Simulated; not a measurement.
# CrF6Mg, PBE with spin-orbit coupling: a self-consistent calculation at fixed positions

Program: an electronic-structure code (development build), plane waves with its own PAW datasets. The cell is strained, with displaced atoms. It was generated, and needn't be a real material.

## Input

Lengths are in Å, energies in eV and positions fractional. Keys for the starting density, mixing and convergence are left out.

```yaml
crystal:
  lattice:
    - [5.022706, -0.007084, 0.019933]
    - [-2.517488, 4.394231, 0.033117]
    - [0.021244, -2.884311, 4.29749]
  atoms:
    - { symbol: Cr, position: [0.996248, 0.001103, 0.001354], spin: 3, spin_axis: [-0.82292, -0.19872, -0.53227] }
    - { symbol: F, position: [0.24383, 0.898481, 0.750524] }
    - { symbol: F, position: [0.850554, 0.098098, 0.752428] }
    - { symbol: F, position: [0.660995, 0.523343, 0.764629] }
    - { symbol: F, position: [0.754867, 0.087681, 0.232477] }
    - { symbol: F, position: [0.148963, 0.91859, 0.254296] }
    - { symbol: F, position: [0.337325, 0.494569, 0.243911] }
    - { symbol: Mg, position: [0.512118, 0.003389, 0.497484] }
kpoints:
  mp_grid: { grid: [4, 5, 4], shift: [0.5, 0.0, 0.0] }
magnetization:
  noncollinear: true
  spin_orbit: true
scf:
  occupations: { method: cold, width: 0.17 }
hamiltonian:
  pseudopotentials: { kind: paw_fr }
  xc: pbe
basis:
  ecutwfc: 420
```

## Result

- Free energy: -10157.9141 eV per cell, -1269.7393 eV per atom (its zero depends on the PAW datasets)
- Energy extrapolated to zero smearing: -10157.9072 eV per cell
- Valence electrons: 66
- k-points at the start of the run: 80
- Spin: spinor wavefunctions
- Total spin moment of the cell: about (-1.8, -0.9, 0.2) μB

Electrons near each atom are the smooth valence density's integral over a sphere (radii in Å: Cr 1.40, F 0.96, Mg 1.40). The spheres may overlap, only waves up to 11 Å⁻¹ are summed, and the values aren't ionic charges. The spin moments are the program's own, under a smooth weight round each atom that overlaps its neighbours', so an atom can show some of a neighbour's spin and they needn't add up to the total.

| Atom | Electrons | Spin moment (x, y, z), μB |
|---|---|---|
| Cr 1 | 15.16 | -1.59, -0.79, 0.17 |
| F 2 | 6.74 | -0.11, -0.05, 0.01 |
| F 3 | 6.76 | -0.12, -0.06, 0.01 |
| F 4 | 6.74 | -0.14, -0.07, 0.01 |
| F 5 | 6.78 | -0.17, -0.08, 0.02 |
| F 6 | 6.75 | -0.13, -0.07, 0.01 |
| F 7 | 6.74 | -0.11, -0.06, 0.01 |
| Mg 8 | 10.38 | 0.00, 0.00, 0.00 |

Long-wave Fourier components of the smooth valence density, as its integral over the cell times exp(-iG·r), in electrons:

| h k l | d, Å | Re | Im |
|---|---|---|---|
| 0 0 1 | 4.325 | 4.33 | -0.18 |
| 1 0 0 | 4.149 | 4.05 | 0.80 |
| 1 -1 0 | 4.141 | 4.51 | 1.53 |
| 0 1 -1 | 4.134 | 3.91 | 0.39 |
| 0 1 0 | 3.670 | 25.8 | 0.36 |
| 1 -1 1 | 3.617 | 25.4 | -0.01 |
| 1 0 -1 | 3.588 | 24.9 | 0.73 |
| 1 0 1 | 2.623 | 7.95 | 0.67 |
| 1 -1 -1 | 2.607 | 8.54 | 0.75 |
| 0 1 -2 | 2.585 | 8.85 | 0.29 |
| 1 -2 1 | 2.532 | 1.84 | -1.45 |
| 1 1 -1 | 2.526 | 2.05 | -0.39 |
| 2 -1 0 | 2.511 | 2.16 | -0.30 |
| 0 1 1 | 2.254 | -0.05 | -0.75 |

This state isn't known to be the ground state.
